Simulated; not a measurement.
# Ho2In2BeS, PBE: a self-consistent calculation at fixed positions

Program: an electronic-structure code (development build), plane waves with its own PAW datasets. The cell is a stack of two films. It was generated, and needn't be a real material.

## Input

Lengths are in Å, energies in eV and positions fractional. Keys for the starting density, mixing and convergence are left out.

```yaml
crystal:
  lattice:
    - [5.108256, 0.011768, -0.051886]
    - [0.008106, 3.613065, 0.02696]
    - [-0.081119, 0.061193, 7.833682]
  atoms:
    - { symbol: Ho, position: [0.398554, 0.444826, 0.176162], spin: 4.0 }
    - { symbol: Ho, position: [0.881642, 0.459533, 0.542243], spin: 4.0 }
    - { symbol: In, position: [0.882963, 0.976427, 0.159611] }
    - { symbol: In, position: [0.400988, 0.927564, 0.538472] }
    - { symbol: Be, position: [0.513805, 0.164774, 0.830668] }
    - { symbol: S, position: [0.770355, 0.560696, 0.83299] }
kpoints:
  mp_grid: { grid: [4, 5, 3], shift: [0.5, 0.0, 0.0] }
magnetization:
  spin_polarized: true
scf:
  occupations: { method: fermi_dirac, width: 0.0737 }
hamiltonian:
  pseudopotentials: { kind: paw }
  xc: pbe
basis:
  ecutwfc: 420
```

## Result

- Free energy: -34830.0770 eV per cell, -5805.0128 eV per atom (its zero depends on the PAW datasets)
- Energy extrapolated to zero smearing: -34830.0041 eV per cell
- Valence electrons: 76
- k-points at the start of the run: 30
- Spin: collinear
- Total spin moment of the cell: about 7.2 μB

Electrons near each atom are the smooth valence density's integral over a sphere (radii in Å: Ho 1.40, In 1.40, Be 1.31, S 1.32). The spheres may overlap, only waves up to 11 Å⁻¹ are summed, and the values aren't ionic charges. The spin moments are the program's own, from other spheres that don't overlap.

| Atom | Electrons | Spin moment, μB |
|---|---|---|
| Ho 1 | 18.87 | 3.50 |
| Ho 2 | 19.03 | 3.49 |
| In 3 | 11.49 | 0.00 |
| In 4 | 11.60 | 0.00 |
| Be 5 | 1.92 | 0.00 |
| S 6 | 5.50 | 0.00 |

Long-wave Fourier components of the smooth valence density, as its integral over the cell times exp(-iG·r), in electrons:

| h k l | d, Å | Re | Im |
|---|---|---|---|
| 0 0 1 | 7.832 | -11.7 | -13.3 |
| 1 0 0 | 5.107 | -2.66 | 6.95 |
| 1 0 -1 | 4.319 | 2.13 | -10.6 |
| 1 0 1 | 4.238 | -14.5 | 2.45 |
| 0 0 2 | 3.916 | 5.96 | -29.2 |
| 0 1 0 | 3.613 | -15.0 | -3.24 |
| 0 1 1 | 3.300 | -0.31 | -0.18 |
| 0 1 -1 | 3.261 | 7.04 | -2.44 |
| 1 0 -2 | 3.139 | 9.15 | 4.00 |
| 1 0 2 | 3.077 | 5.87 | 6.67 |
| 1 1 0 | 2.956 | -0.13 | -2.87 |
| 1 -1 0 | 2.943 | 0.08 | -2.66 |
| 1 -1 -1 | 2.777 | 15.6 | 29.5 |
| 1 1 1 | 2.766 | 34.6 | 9.36 |

This state isn't known to be the ground state. An open f shell has many self-consistent states, and a run often ends in a higher one.
